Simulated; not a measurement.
# Cu2Al2O4, r2SCAN +U: a self-consistent calculation at fixed positions

Program: an electronic-structure code (development build), plane waves with its own PAW datasets. The cell matches entry 1531583 of the Crystallography Open Database, at 1.042 times its volume per atom.

## Input

Lengths are in Å, energies in eV and positions fractional. Keys for the starting density, mixing and convergence are left out.

```yaml
crystal:
  lattice:
    - [2.85774757, 0.0, 0.0]
    - [-1.42887379, 2.47488644, 0.0]
    - [0.0, 0.0, 11.42764493]
  atoms:
    - { symbol: Cu, position: [0.3333, 0.6667, 0.25] }
    - { symbol: Cu, position: [0.6666, 0.3333, 0.75] }
    - { symbol: Al, position: [0.0, 0.0, 0.0] }
    - { symbol: Al, position: [0.0, 0.0, 0.5] }
    - { symbol: O, position: [0.3333, 0.6667, 0.0843] }
    - { symbol: O, position: [0.6666, 0.3333, 0.5843] }
    - { symbol: O, position: [0.3333, 0.6667, 0.4157] }
    - { symbol: O, position: [0.6667, 0.3334, 0.9157] }
kpoints:
  mp_grid: { grid: [7, 7, 2], shift: [0.0, 0.0, 0.5] }
magnetization:
  spin_polarized: false
scf:
  occupations: { method: fermi_dirac }
hamiltonian:
  pseudopotentials: { kind: paw }
  xc: r2scan
  hubbard:
    projectors: all-electron-ortho-atomic
    sites: [{ species: Cu, l: d, u_eff: 5.0 }]
basis:
  ecutwfc: 500
```

## Result

- Free energy: -16624.3059 eV per cell, -2078.0382 eV per atom (its zero depends on the PAW datasets)
- Energy extrapolated to zero smearing: -16624.3059 eV per cell
- Valence electrons: 68
- k-points at the start of the run: 49
- Spin: not polarised

Electrons near each atom are the smooth valence density's integral over a sphere (radii in Å: Cu 1.40, Al 1.40, O 0.95). The spheres may overlap, only waves up to 11 Å⁻¹ are summed, and the values aren't ionic charges.

| Atom | Electrons |
|---|---|
| Cu 1 | 18.84 |
| Cu 2 | 18.84 |
| Al 3 | 3.88 |
| Al 4 | 3.88 |
| O 5 | 5.89 |
| O 6 | 5.89 |
| O 7 | 5.89 |
| O 8 | 5.89 |

Eigenvalues of the Hubbard occupation matrices (for one spin):

- Cu 1 3d: 0.90 1.00 1.00 1.00 1.00
- Cu 2 3d: 0.90 1.00 1.00 1.00 1.00

Long-wave Fourier components of the smooth valence density, as its integral over the cell times exp(-iG·r), in electrons:

| h k l | d, Å | Re | Im |
|---|---|---|---|
| 0 0 2 | 5.714 | -20.3 | 0.00 |
| 0 0 4 | 2.857 | 20.2 | 0.00 |
| 0 1 0 | 2.475 | -20.8 | 0.00 |
| 1 -1 0 | 2.475 | -20.8 | -0.01 |
| 1 0 0 | 2.475 | -20.8 | -0.01 |
| 0 1 1 | 2.419 | 29.3 | 0.00 |
| 0 1 -1 | 2.419 | -29.3 | 0.00 |
| 1 -1 1 | 2.419 | 29.3 | 0.01 |
| 1 -1 -1 | 2.419 | -29.3 | -0.01 |
| 1 0 1 | 2.419 | -29.3 | -0.01 |
| 1 0 -1 | 2.419 | 29.3 | 0.01 |
| 0 1 2 | 2.271 | 9.05 | 0.00 |
| 0 1 -2 | 2.271 | 9.05 | 0.00 |
| 1 -1 2 | 2.271 | 9.06 | 0.00 |

This state isn't known to be the ground state.
